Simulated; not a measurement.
# OK2, RPBE: a self-consistent calculation at fixed positions

Program: an electronic-structure code (development build), plane waves with its own PAW datasets. The cell matches entry 1010878 of the Crystallography Open Database, at 0.968 times its volume per atom.

## Input

Lengths are in Å, energies in eV and positions fractional. Keys for the starting density, mixing and convergence are left out.

```yaml
crystal:
  lattice:
    - [0.0, 3.18307639, 3.18307639]
    - [3.18307639, 0.0, 3.18307639]
    - [3.18307639, 3.18307639, 0.0]
  atoms:
    - { symbol: O, position: [0.0, 0.0, 0.0] }
    - { symbol: K, position: [0.25, 0.25, 0.25] }
    - { symbol: K, position: [0.75, 0.75, 0.75] }
kpoints:
  mp_grid: { grid: [5, 5, 5], shift: [0.0, 0.0, 0.0] }
magnetization:
  spin_polarized: false
scf:
  occupations: { method: cold, width: 0.0103 }
  lower_state_search: "off"
hamiltonian:
  pseudopotentials: { kind: paw }
  xc: rpbe
basis:
  ecutwfc: 420
```

## Result

- Free energy: -3653.6622 eV per cell, -1217.8874 eV per atom (its zero depends on the PAW datasets)
- Energy extrapolated to zero smearing: -3653.6622 eV per cell
- Valence electrons: 24
- k-points at the start of the run: 10
- Spin: not polarised

Electrons near each atom are the smooth valence density's integral over a sphere (radii in Å: O 0.95, K 1.40). The spheres may overlap, only waves up to 11 Å⁻¹ are summed, and the values aren't ionic charges.

| Atom | Electrons |
|---|---|
| O 1 | 5.55 |
| K 2 | 7.92 |
| K 3 | 7.92 |

Long-wave Fourier components of the smooth valence density, as its integral over the cell times exp(-iG·r), in electrons:

| h k l | d, Å | Re | Im |
|---|---|---|---|
| 0 0 1 | 3.675 | 5.35 | 0.00 |
| 0 1 0 | 3.675 | 5.35 | 0.00 |
| 1 0 0 | 3.675 | 5.35 | 0.00 |
| 1 1 1 | 3.675 | 5.35 | 0.00 |
| 0 1 1 | 3.183 | -5.88 | 0.00 |
| 1 0 1 | 3.183 | -5.88 | 0.00 |
| 1 1 0 | 3.183 | -5.88 | 0.00 |
| 0 1 -1 | 2.251 | 10.7 | 0.00 |
| 1 0 -1 | 2.251 | 10.7 | 0.00 |
| 1 1 2 | 2.251 | 10.7 | 0.00 |
| 1 2 1 | 2.251 | 10.7 | 0.00 |
| 1 -1 0 | 2.251 | 10.7 | 0.00 |
| 2 1 1 | 2.251 | 10.7 | 0.00 |
| 1 1 -1 | 1.919 | 2.73 | 0.00 |

This state isn't known to be the ground state.
